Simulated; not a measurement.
# RhY2In8, PBE: a self-consistent calculation at fixed positions

Program: an electronic-structure code (development build), plane waves with its own PAW datasets. The cell is a known structure type with other elements put in, at an estimated volume. It was generated, and needn't be a real material.

## Input

Lengths are in Å, energies in eV and positions fractional. Keys for the starting density, mixing and convergence are left out.

```yaml
crystal:
  lattice:
    - [4.60238, 0.0, 0.0]
    - [0.0, 4.60238, 0.0]
    - [0.0, 0.0, 12.077427]
  atoms:
    - { symbol: Rh, position: [0.0, 0.0, 0.0] }
    - { symbol: "Y", position: [0.0, 0.0, 0.30704] }
    - { symbol: "Y", position: [0.0, 0.0, 0.69296] }
    - { symbol: In, position: [0.5, 0.0, 0.5] }
    - { symbol: In, position: [0.0, 0.5, 0.5] }
    - { symbol: In, position: [0.5, 0.0, 0.11944] }
    - { symbol: In, position: [0.0, 0.5, 0.11944] }
    - { symbol: In, position: [0.5, 0.0, 0.88056] }
    - { symbol: In, position: [0.0, 0.5, 0.88056] }
    - { symbol: In, position: [0.5, 0.5, 0.30563] }
    - { symbol: In, position: [0.5, 0.5, 0.69437] }
kpoints:
  mp_grid: { grid: [4, 4, 2], shift: [0.0, 0.0, 0.5] }
magnetization:
  spin_polarized: false
scf:
  occupations: { method: fermi_dirac }
  lower_state_search: "off"
hamiltonian:
  pseudopotentials: { kind: paw }
  xc: pbe
basis:
  ecutwfc: 420
```

## Result

- Free energy: -58887.5670 eV per cell, -5353.4152 eV per atom (its zero depends on the PAW datasets)
- Energy extrapolated to zero smearing: -58887.4791 eV per cell
- Valence electrons: 143
- k-points at the start of the run: 6
- Spin: not polarised

Electrons near each atom are the smooth valence density's integral over a sphere (radii in Å: Rh 1.40, Y 1.40, In 1.40). The spheres may overlap, only waves up to 11 Å⁻¹ are summed, and the values aren't ionic charges.

| Atom | Electrons |
|---|---|
| Rh 1 | 16.41 |
| Y 2 | 8.91 |
| Y 3 | 8.91 |
| In 4 | 11.48 |
| In 5 | 11.48 |
| In 6 | 11.57 |
| In 7 | 11.57 |
| In 8 | 11.57 |
| In 9 | 11.57 |
| In 10 | 11.50 |
| In 11 | 11.50 |

Long-wave Fourier components of the smooth valence density, as its integral over the cell times exp(-iG·r), in electrons:

| h k l | d, Å | Re | Im |
|---|---|---|---|
| 0 0 1 | 12.077 | 12.2 | 0.00 |
| 0 0 2 | 6.039 | 10.1 | 0.00 |
| 0 1 0 | 4.602 | 9.22 | 0.00 |
| 1 0 0 | 4.602 | 9.22 | 0.00 |
| 0 1 1 | 4.301 | 15.1 | 0.00 |
| 0 1 -1 | 4.301 | 15.1 | 0.00 |
| 1 0 1 | 4.301 | 15.1 | 0.00 |
| 1 0 -1 | 4.301 | 15.1 | 0.00 |
| 0 0 3 | 4.026 | -0.66 | 0.00 |
| 0 1 2 | 3.660 | 16.3 | 0.00 |
| 0 1 -2 | 3.660 | 16.3 | 0.00 |
| 1 0 2 | 3.660 | 16.3 | 0.00 |
| 1 0 -2 | 3.660 | 16.3 | 0.00 |
| 1 1 0 | 3.254 | -9.61 | 0.00 |

This state isn't known to be the ground state.
